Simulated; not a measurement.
# Os2F4, r2SCAN: a self-consistent calculation at fixed positions

Program: an electronic-structure code (development build), plane waves with its own PAW datasets. The cell is a known structure type with other elements put in, at an estimated volume. It was generated, and needn't be a real material.

## Input

Lengths are in Å, energies in eV and positions fractional. Keys for the starting density, mixing and convergence are left out.

```yaml
crystal:
  lattice:
    - [4.92852334, 0.0, 0.0]
    - [0.0, 4.92852334, 0.0]
    - [0.0, 0.0, 3.37021097]
  atoms:
    - { symbol: Os, position: [0.0, 0.0, 0.0] }
    - { symbol: Os, position: [0.5, 0.5, 0.5] }
    - { symbol: F, position: [0.31, 0.31, 0.0] }
    - { symbol: F, position: [0.19, 0.81, 0.5] }
    - { symbol: F, position: [0.69, 0.69, 0.0] }
    - { symbol: F, position: [0.81, 0.19, 0.5] }
kpoints:
  mp_grid: { grid: [4, 4, 5], shift: [0.0, 0.0, 0.0] }
magnetization:
  spin_polarized: false
scf:
  occupations: { method: gaussian, width: 0.0154 }
  lower_state_search: "off"
hamiltonian:
  pseudopotentials: { kind: paw }
  xc: r2scan
basis:
  ecutwfc: 500
```

## Result

- Free energy: -26025.7213 eV per cell, -4337.6202 eV per atom (its zero depends on the PAW datasets)
- Energy extrapolated to zero smearing: -26025.7213 eV per cell
- Valence electrons: 60
- k-points at the start of the run: 18
- Spin: not polarised

Electrons near each atom are the smooth valence density's integral over a sphere (radii in Å: Os 1.40, F 0.96). The spheres may overlap, only waves up to 11 Å⁻¹ are summed, and the values aren't ionic charges.

| Atom | Electrons |
|---|---|
| Os 1 | 14.61 |
| Os 2 | 14.61 |
| F 3 | 6.74 |
| F 4 | 6.74 |
| F 5 | 6.74 |
| F 6 | 6.74 |

Long-wave Fourier components of the smooth valence density, as its integral over the cell times exp(-iG·r), in electrons:

| h k l | d, Å | Re | Im |
|---|---|---|---|
| 1 1 0 | 3.485 | 23.7 | 0.00 |
| 1 -1 0 | 3.485 | 23.7 | 0.00 |
| 0 1 1 | 2.782 | 9.28 | 0.00 |
| 0 1 -1 | 2.782 | 9.28 | 0.00 |
| 1 0 1 | 2.782 | 9.28 | 0.00 |
| 1 0 -1 | 2.782 | 9.28 | 0.00 |
| 0 2 0 | 2.464 | 0.62 | 0.00 |
| 2 0 0 | 2.464 | 0.62 | 0.00 |
| 1 1 1 | 2.423 | -16.2 | 0.00 |
| 1 1 -1 | 2.423 | -16.2 | 0.00 |
| 1 -1 1 | 2.423 | 16.2 | 0.00 |
| 1 -1 -1 | 2.423 | 16.2 | 0.00 |
| 1 2 0 | 2.204 | 11.1 | 0.00 |
| 1 -2 0 | 2.204 | -11.1 | 0.00 |

This state isn't known to be the ground state.
